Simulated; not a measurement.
# FeF2Cu, PBE +U with spin-orbit coupling: a self-consistent calculation at fixed positions

Program: an electronic-structure code (development build), plane waves with its own PAW datasets. The cell is a known structure type with other elements put in, then strained and with its atoms displaced. It was generated, and needn't be a real material.

## Input

Lengths are in Å, energies in eV and positions fractional. Keys for the starting density, mixing and convergence are left out.

```yaml
crystal:
  lattice:
    - [1.598962, 2.754942, -0.005198]
    - [-1.5864, 2.747689, -0.002056]
    - [-1.596513, 0.905579, 5.975806]
  atoms:
    - { symbol: Fe, position: [0.532016, 0.928173, 0.49898], spin: 4, spin_axis: [-0.25539, 0.14486, 0.95592] }
    - { symbol: F, position: [0.177622, 0.819323, 0.275209] }
    - { symbol: F, position: [0.871659, 0.208252, 0.669983] }
    - { symbol: Cu, position: [0.935412, 0.08207, 0.000276], spin: 1, spin_axis: [-0.25539, 0.14486, 0.95592] }
kpoints:
  mp_grid: { grid: [7, 7, 3], shift: [0.0, 0.0, 0.5] }
magnetization:
  noncollinear: true
  spin_orbit: true
scf:
  occupations: { method: methfessel_paxton, width: 0.0219 }
hamiltonian:
  pseudopotentials: { kind: paw_fr }
  xc: pbe
  hubbard:
    projectors: all-electron-ortho-atomic
    sites:
      - { species: Cu, l: d, u_eff: 5.7 }
      - { species: Fe, l: d, u_eff: 4.21 }
basis:
  ecutwfc: 420
```

## Result

- Free energy: -12718.2980 eV per cell, -3179.5745 eV per atom (its zero depends on the PAW datasets)
- Energy extrapolated to zero smearing: -12718.2980 eV per cell
- Valence electrons: 49
- k-points at the start of the run: 147
- Spin: spinor wavefunctions
- Total spin moment of the cell: about (1.3, 1.2, 3.2) μB

Electrons near each atom are the smooth valence density's integral over a sphere (radii in Å: Fe 1.40, F 0.96, Cu 1.40). The spheres may overlap, only waves up to 11 Å⁻¹ are summed, and the values aren't ionic charges. The spin moments are the program's own, under a smooth weight round each atom that overlaps its neighbours', so an atom can show some of a neighbour's spin and they needn't add up to the total.

| Atom | Electrons | Spin moment (x, y, z), μB |
|---|---|---|
| Fe 1 | 15.39 | 1.16, 1.10, 2.83 |
| F 2 | 6.83 | 0.08, 0.08, 0.20 |
| F 3 | 6.76 | 0.12, 0.11, 0.29 |
| Cu 4 | 19.17 | 0.00, 0.00, 0.00 |

Eigenvalues of the Hubbard occupation matrices (spin and orbital together):

- Fe 1 3d: 0.02 0.04 0.07 0.36 0.99 0.99 0.99 1.00 1.00 1.00
- Cu 4 3d: 0.94 0.94 0.99 1.00 1.00 1.00 1.00 1.00 1.00 1.00

Long-wave Fourier components of the smooth valence density, as its integral over the cell times exp(-iG·r), in electrons:

| h k l | d, Å | Re | Im |
|---|---|---|---|
| 0 0 1 | 5.975 | -0.95 | -0.84 |
| 0 0 2 | 2.988 | 18.0 | -2.78 |
| 1 0 0 | 2.729 | 8.06 | 6.74 |
| 1 1 0 | 2.720 | 13.1 | -6.57 |
| 0 1 1 | 2.720 | 10.5 | -10.9 |
| 1 0 -1 | 2.642 | 28.5 | 1.36 |
| 0 1 0 | 2.630 | 24.8 | -2.45 |
| 1 1 1 | 2.628 | 23.0 | 1.19 |
| 1 0 1 | 2.348 | 12.6 | 2.99 |
| 1 1 -1 | 2.348 | 17.5 | 3.06 |
| 0 1 2 | 2.345 | 12.2 | -4.00 |
| 1 0 -2 | 2.191 | -5.04 | 10.8 |
| 0 1 -1 | 2.182 | -6.05 | -7.77 |
| 1 1 2 | 2.180 | -4.70 | -4.61 |

This state isn't known to be the ground state.
